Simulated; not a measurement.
# F6NbK3, LDA +U: a self-consistent calculation at fixed positions

Program: an electronic-structure code (development build), plane waves with its own PAW datasets. The cell is a known structure type with other elements put in, then strained and with its atoms displaced. It was generated, and needn't be a real material.

## Input

Lengths are in Å, energies in eV and positions fractional. Keys for the starting density, mixing and convergence are left out.

```yaml
crystal:
  lattice:
    - [0.063477, 4.48197, 4.312883]
    - [4.490935, -0.015398, 4.391758]
    - [4.447733, 4.517644, 0.027804]
  atoms:
    - { symbol: F, position: [0.790994, 0.219882, 0.217535] }
    - { symbol: F, position: [0.224141, 0.780181, 0.222516] }
    - { symbol: F, position: [0.212064, 0.778517, 0.776295] }
    - { symbol: F, position: [0.786562, 0.212247, 0.783071] }
    - { symbol: F, position: [0.224616, 0.223577, 0.77748] }
    - { symbol: F, position: [0.795474, 0.769428, 0.21724] }
    - { symbol: Nb, position: [0.996978, 0.002458, 0.000663], spin: 1.0 }
    - { symbol: K, position: [0.245021, 0.248754, 0.256555] }
    - { symbol: K, position: [0.745143, 0.736909, 0.762452] }
    - { symbol: K, position: [0.503009, 0.512547, 0.497515] }
kpoints:
  mp_grid: { grid: [4, 4, 4], shift: [0.0, 0.0, 0.5] }
magnetization:
  spin_polarized: true
scf:
  occupations: { method: fermi_dirac, width: 0.056 }
hamiltonian:
  pseudopotentials: { kind: paw }
  xc: lda
  hubbard:
    projectors: all-electron-ortho-atomic
    sites: [{ species: Nb, l: d, u: 4.2, j: 0.47 }]
    double_counting: amf
basis:
  ecutwfc: 420
```

## Result

- Free energy: -13705.0209 eV per cell, -1370.5021 eV per atom (its zero depends on the PAW datasets)
- Energy extrapolated to zero smearing: -13705.0205 eV per cell
- Valence electrons: 82
- k-points at the start of the run: 32
- Spin: collinear
- Total spin moment of the cell: about 0.0 μB

Electrons near each atom are the smooth valence density's integral over a sphere (radii in Å: F 0.96, Nb 1.40, K 1.40). The spheres may overlap, only waves up to 11 Å⁻¹ are summed, and the values aren't ionic charges. The spin moments are the program's own, from other spheres that don't overlap.

| Atom | Electrons | Spin moment, μB |
|---|---|---|
| F 1 | 6.75 | -0.01 |
| F 2 | 6.72 | 0.00 |
| F 3 | 6.73 | -0.01 |
| F 4 | 6.75 | 0.00 |
| F 5 | 6.74 | 0.01 |
| F 6 | 6.78 | 0.01 |
| Nb 7 | 12.46 | -0.01 |
| K 8 | 7.77 | 0.00 |
| K 9 | 7.77 | 0.00 |
| K 10 | 7.96 | 0.00 |

Eigenvalues of the Hubbard occupation matrices (spin up; spin down):

- Nb 7 4d: 0.14 0.17 0.23 0.24 0.97; 0.14 0.17 0.23 0.24 0.98

Long-wave Fourier components of the smooth valence density, as its integral over the cell times exp(-iG·r), in electrons:

| h k l | d, Å | Re | Im |
|---|---|---|---|
| 0 1 0 | 5.165 | 9.44 | 0.51 |
| 1 1 1 | 5.141 | 9.32 | 0.45 |
| 0 0 1 | 5.096 | 10.5 | -0.11 |
| 1 0 0 | 5.041 | 11.5 | -0.03 |
| 1 0 1 | 4.507 | 16.5 | 0.63 |
| 0 1 1 | 4.437 | 16.3 | -0.12 |
| 1 1 0 | 4.337 | 16.4 | -1.29 |
| 1 1 2 | 3.169 | 13.1 | -0.84 |
| 1 -1 0 | 3.154 | 13.4 | 0.19 |
| 0 1 -1 | 3.144 | 13.0 | -0.13 |
| 1 2 1 | 3.140 | 12.6 | -0.55 |
| 2 1 1 | 3.107 | 13.0 | 1.70 |
| 1 0 -1 | 3.064 | 13.1 | 1.84 |
| 1 -1 1 | 2.716 | -0.24 | 0.18 |

This state isn't known to be the ground state.
